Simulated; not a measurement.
# Th2Ga4, PBE: a self-consistent calculation at fixed positions

Program: an electronic-structure code (development build), plane waves with its own PAW datasets. The cell is strained, with displaced atoms. It was generated, and needn't be a real material.

## Input

Lengths are in Å, energies in eV and positions fractional. Keys for the starting density, mixing and convergence are left out.

```yaml
crystal:
  lattice:
    - [-0.022578, 4.27577, -0.008592]
    - [4.339618, -0.022578, -0.020749]
    - [2.194431, 2.141466, -7.493328]
  atoms:
    - { symbol: Th, position: [0.000859, 0.020346, 0.984725] }
    - { symbol: Th, position: [0.756442, 0.275928, 0.477267] }
    - { symbol: Ga, position: [0.409902, 0.41684, 0.166587] }
    - { symbol: Ga, position: [0.131789, 0.688645, 0.67103] }
    - { symbol: Ga, position: [0.337221, 0.854368, 0.315211] }
    - { symbol: Ga, position: [0.587561, 0.557966, 0.814205] }
kpoints:
  mp_grid: { grid: [5, 4, 3], shift: [0.5, 0.0, 0.0] }
magnetization:
  spin_polarized: false
scf:
  occupations: { method: fermi_dirac }
  lower_state_search: "off"
hamiltonian:
  pseudopotentials: { kind: paw }
  xc: pbe
basis:
  ecutwfc: 420
```

## Result

- Free energy: -41602.8551 eV per cell, -6933.8092 eV per atom (its zero depends on the PAW datasets)
- Energy extrapolated to zero smearing: -41602.8196 eV per cell
- Valence electrons: 76
- k-points at the start of the run: 31
- Spin: not polarised

Electrons near each atom are the smooth valence density's integral over a sphere (radii in Å: Th 1.40, Ga 1.40). The spheres may overlap, only waves up to 11 Å⁻¹ are summed, and the values aren't ionic charges.

| Atom | Electrons |
|---|---|
| Th 1 | 8.46 |
| Th 2 | 8.46 |
| Ga 3 | 12.27 |
| Ga 4 | 12.27 |
| Ga 5 | 12.26 |
| Ga 6 | 12.29 |

Long-wave Fourier components of the smooth valence density, as its integral over the cell times exp(-iG·r), in electrons:

| h k l | d, Å | Re | Im |
|---|---|---|---|
| 0 0 1 | 7.478 | 0.28 | -0.27 |
| 0 1 1 | 4.178 | -11.6 | -13.6 |
| 0 1 0 | 4.157 | -11.3 | 9.56 |
| 1 0 1 | 4.115 | -13.7 | 11.7 |
| 1 0 0 | 4.106 | -9.69 | -10.7 |
| 0 0 2 | 3.739 | -14.0 | 0.06 |
| 0 1 2 | 3.289 | 8.53 | -6.08 |
| 0 1 -1 | 3.258 | 5.35 | 4.39 |
| 1 0 2 | 3.252 | 4.71 | 5.53 |
| 1 0 -1 | 3.239 | 5.43 | -8.35 |
| 1 -1 0 | 3.062 | 0.47 | -5.53 |
| 1 1 1 | 3.030 | -0.27 | 2.68 |
| 1 -1 -1 | 2.837 | 18.1 | 0.29 |
| 1 -1 1 | 2.830 | 25.2 | 4.07 |

This state isn't known to be the ground state.
